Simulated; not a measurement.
# Rb2Pa2F12, PBE: a self-consistent calculation at fixed positions

Program: an electronic-structure code (development build), plane waves with its own PAW datasets. The cell is strained, with displaced atoms. It was generated, and needn't be a real material.

## Input

Lengths are in Å, energies in eV and positions fractional. Keys for the starting density, mixing and convergence are left out.

```yaml
crystal:
  lattice:
    - [4.14533, 6.120846, 0.04917]
    - [4.125576, -6.107625, -0.010349]
    - [-0.028269, -0.029008, -5.964908]
  atoms:
    - { symbol: Rb, position: [0.244566, 0.74076, 0.557024] }
    - { symbol: Rb, position: [0.746109, 0.23998, 0.428955] }
    - { symbol: Pa, position: [0.503745, 0.009963, 0.974525] }
    - { symbol: Pa, position: [0.998862, 0.504063, 0.990259] }
    - { symbol: F, position: [0.425032, 0.5699, 0.844483] }
    - { symbol: F, position: [0.073483, 0.922043, 0.861835] }
    - { symbol: F, position: [0.582644, 0.42844, 0.170369] }
    - { symbol: F, position: [0.940734, 0.071195, 0.146978] }
    - { symbol: F, position: [0.690946, 0.931633, 0.755813] }
    - { symbol: F, position: [0.813675, 0.56966, 0.751226] }
    - { symbol: F, position: [0.924699, 0.673543, 0.227868] }
    - { symbol: F, position: [0.577635, 0.827131, 0.229789] }
    - { symbol: F, position: [0.312631, 0.070368, 0.249202] }
    - { symbol: F, position: [0.168522, 0.407961, 0.249427] }
    - { symbol: F, position: [0.075892, 0.323866, 0.758838] }
    - { symbol: F, position: [0.426126, 0.202809, 0.754459] }
kpoints:
  mp_grid: { grid: [3, 3, 3], shift: [0.0, 0.0, 0.5] }
magnetization:
  spin_polarized: false
scf:
  occupations: { method: fermi_dirac }
  lower_state_search: "off"
hamiltonian:
  pseudopotentials: { kind: paw }
  xc: pbe
basis:
  ecutwfc: 420
```

## Result

- Free energy: -43538.5601 eV per cell, -2721.1600 eV per atom (its zero depends on the PAW datasets)
- Energy extrapolated to zero smearing: -43538.4926 eV per cell
- Valence electrons: 128
- k-points at the start of the run: 14
- Spin: not polarised

Electrons near each atom are the smooth valence density's integral over a sphere (radii in Å: Rb 1.40, Pa 1.40, F 0.96). The spheres may overlap, only waves up to 11 Å⁻¹ are summed, and the values aren't ionic charges.

| Atom | Electrons |
|---|---|
| Rb 1 | 7.49 |
| Rb 2 | 7.50 |
| Pa 3 | 9.60 |
| Pa 4 | 9.71 |
| F 5 | 6.54 |
| F 6 | 6.53 |
| F 7 | 6.54 |
| F 8 | 6.52 |
| F 9 | 6.64 |
| F 10 | 6.64 |
| F 11 | 6.65 |
| F 12 | 6.62 |
| F 13 | 6.59 |
| F 14 | 6.61 |
| F 15 | 6.64 |
| F 16 | 6.63 |

Long-wave Fourier components of the smooth valence density, as the integral over the cell of the density times exp(-iG·r), in electrons:

| h k l | d, Å | Re | Im |
|---|---|---|---|
| 1 0 0 | 6.861 | 1.40 | 0.50 |
| 0 1 0 | 6.841 | -0.69 | -1.64 |
| 1 -1 0 | 6.114 | -13.5 | -0.94 |
| 0 0 1 | 5.965 | 23.6 | 0.91 |
| 1 0 -1 | 4.531 | -0.82 | 2.01 |
| 0 1 -1 | 4.501 | 3.70 | 2.14 |
| 0 1 1 | 4.490 | -1.65 | 0.07 |
| 1 0 1 | 4.472 | 4.02 | -0.74 |
| 1 -1 -1 | 4.290 | 6.27 | -0.14 |
| 1 -1 1 | 4.249 | 4.19 | -1.48 |
| 1 1 0 | 4.135 | -16.3 | 1.02 |
| 2 -1 0 | 3.661 | 0.17 | -0.29 |
| 1 -2 0 | 3.652 | 0.15 | 2.25 |
| 2 0 0 | 3.430 | 14.2 | -2.58 |

This state isn't known to be the ground state.
